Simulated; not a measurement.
# P4O10, r2SCAN: a self-consistent calculation at fixed positions

Program: an electronic-structure code (development build), plane waves with its own PAW datasets. The cell is a known structure type with other elements put in, at an estimated volume, with no exact symmetry. It was generated, and needn't be a real material.

## Input

Lengths are in Å, energies in eV and positions fractional. Keys for the starting density, mixing and convergence are left out.

```yaml
crystal:
  lattice:
    - [-0.00114455, 4.12666404, 2.67873968]
    - [0.00539747, -4.12915417, 2.68257741]
    - [8.29685839, -0.0053308, -2.67406955]
  atoms:
    - { symbol: P, position: [0.351875, 0.004624, 0.350224] }
    - { symbol: P, position: [0.64036, 0.975686, 0.655787] }
    - { symbol: P, position: [0.752511, 0.935132, 0.162228] }
    - { symbol: P, position: [0.754385, 0.599999, 0.839103] }
    - { symbol: O, position: [0.506353, 0.343007, 0.39121] }
    - { symbol: O, position: [0.978572, 0.118034, 0.610351] }
    - { symbol: O, position: [0.844962, 0.189577, 0.095896] }
    - { symbol: O, position: [0.084799, 0.758232, 0.885743] }
    - { symbol: O, position: [0.450486, 0.816125, 0.239103] }
    - { symbol: O, position: [0.607323, 0.243166, 0.769739] }
    - { symbol: O, position: [0.986856, 0.843115, 0.275372] }
    - { symbol: O, position: [0.578011, 0.715075, 0.718573] }
    - { symbol: O, position: [0.36492, 0.839915, 0.49369] }
    - { symbol: O, position: [0.611126, 0.607825, 0.008572] }
kpoints:
  mp_grid: { grid: [4, 4, 2], shift: [0.5, 0.0, 0.0] }
magnetization:
  spin_polarized: false
scf:
  occupations: { method: fermi_dirac }
  lower_state_search: "off"
hamiltonian:
  pseudopotentials: { kind: paw }
  xc: r2scan
total_charge: 2
basis:
  ecutwfc: 500
```

## Result

- Free energy: -8726.0548 eV per cell, -623.2896 eV per atom (its zero depends on the PAW datasets)
- Energy extrapolated to zero smearing: -8725.8332 eV per cell
- Valence electrons: 78
- k-points at the start of the run: 16
- Spin: not polarised

Electrons near each atom are the smooth valence density's integral over a sphere (radii in Å: P 1.39, O 0.95). The spheres may overlap, only waves up to 11 Å⁻¹ are summed, and the values aren't ionic charges.

| Atom | Electrons |
|---|---|
| P 1 | 9.46 |
| P 2 | 8.98 |
| P 3 | 8.46 |
| P 4 | 8.92 |
| O 5 | 5.77 |
| O 6 | 5.48 |
| O 7 | 5.86 |
| O 8 | 5.82 |
| O 9 | 6.02 |
| O 10 | 6.02 |
| O 11 | 5.92 |
| O 12 | 6.20 |
| O 13 | 5.96 |
| O 14 | 5.72 |

Long-wave Fourier components of the smooth valence density, as its integral over the cell times exp(-iG·r), in electrons:

| h k l | d, Å | Re | Im |
|---|---|---|---|
| 0 0 1 | 8.299 | -1.06 | -0.05 |
| 0 1 0 | 4.344 | 11.3 | 11.8 |
| 0 1 -1 | 4.339 | -10.5 | 10.0 |
| 1 0 0 | 4.339 | -11.4 | 11.5 |
| 1 0 -1 | 4.338 | 12.7 | 11.0 |
| 0 0 2 | 4.149 | -8.55 | 0.48 |
| 1 -1 0 | 4.128 | 0.12 | -0.04 |
| 1 -1 -1 | 3.698 | 1.68 | -1.53 |
| 1 -1 1 | 3.694 | 2.19 | 0.27 |
| 0 1 1 | 3.494 | -5.43 | -1.46 |
| 1 0 1 | 3.489 | 0.75 | 8.91 |
| 1 0 -2 | 3.488 | -7.01 | -0.16 |
| 0 1 -2 | 3.486 | 0.55 | 4.69 |
| 1 -1 -2 | 2.929 | -21.9 | 2.70 |

This state isn't known to be the ground state.
